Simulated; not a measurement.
# RbCd4P3, PBE: a self-consistent calculation at fixed positions

Program: an electronic-structure code (development build), plane waves with its own PAW datasets. The cell is a known structure type with other elements put in, then strained and with its atoms displaced. It was generated, and needn't be a real material.

## Input

Lengths are in Å, energies in eV and positions fractional. Keys for the starting density, mixing and convergence are left out.

```yaml
crystal:
  lattice:
    - [4.505842, -0.023097, 0.005238]
    - [-2.272924, 3.827682, 0.040376]
    - [-2.245398, 1.418091, 11.969825]
  atoms:
    - { symbol: Rb, position: [0.527487, 0.53505, 0.487783] }
    - { symbol: Cd, position: [0.07447, 0.887659, 0.250321] }
    - { symbol: Cd, position: [0.847446, 0.016158, 0.721262] }
    - { symbol: Cd, position: [0.311911, 0.736245, 0.906229] }
    - { symbol: Cd, position: [0.740588, 0.348479, 0.101911] }
    - { symbol: P, position: [0.285945, 0.80239, 0.665186] }
    - { symbol: P, position: [0.781681, 0.231899, 0.300689] }
    - { symbol: P, position: [0.925413, 0.031782, 0.977172] }
kpoints:
  mp_grid: { grid: [5, 5, 2], shift: [0.5, 0.5, 0.0] }
magnetization:
  spin_polarized: false
scf:
  occupations: { method: fermi_dirac }
  lower_state_search: "off"
hamiltonian:
  pseudopotentials: { kind: paw }
  xc: pbe
basis:
  ecutwfc: 420
```

## Result

- Free energy: -38552.4549 eV per cell, -4819.0569 eV per atom (its zero depends on the PAW datasets)
- Energy extrapolated to zero smearing: -38552.4492 eV per cell
- Valence electrons: 104
- k-points at the start of the run: 26
- Spin: not polarised

Electrons near each atom are the smooth valence density's integral over a sphere (radii in Å: Rb 1.40, Cd 1.40, P 1.39). The spheres may overlap, only waves up to 11 Å⁻¹ are summed, and the values aren't ionic charges.

| Atom | Electrons |
|---|---|
| Rb 1 | 7.49 |
| Cd 2 | 18.76 |
| Cd 3 | 18.84 |
| Cd 4 | 18.72 |
| Cd 5 | 18.78 |
| P 6 | 4.54 |
| P 7 | 4.55 |
| P 8 | 4.40 |

Long-wave Fourier components of the smooth valence density, as its integral over the cell times exp(-iG·r), in electrons:

| h k l | d, Å | Re | Im |
|---|---|---|---|
| 0 0 1 | 11.956 | 20.5 | -1.46 |
| 0 0 2 | 5.978 | -16.9 | -5.81 |
| 0 0 3 | 3.985 | 2.27 | 4.60 |
| 1 -1 -1 | 3.879 | 13.0 | -3.94 |
| 1 0 0 | 3.846 | 12.9 | 8.95 |
| 1 -1 0 | 3.801 | -10.0 | -0.86 |
| 0 1 0 | 3.785 | 15.3 | 11.7 |
| 1 0 -1 | 3.765 | -1.90 | 7.08 |
| 0 1 1 | 3.749 | -12.7 | 9.89 |
| 1 -1 -2 | 3.587 | 0.86 | 4.33 |
| 1 0 1 | 3.565 | 2.56 | -8.74 |
| 0 1 -1 | 3.482 | 4.48 | -7.78 |
| 1 -1 1 | 3.411 | -56.5 | -1.97 |
| 0 1 2 | 3.400 | -52.4 | -3.21 |

This state isn't known to be the ground state.
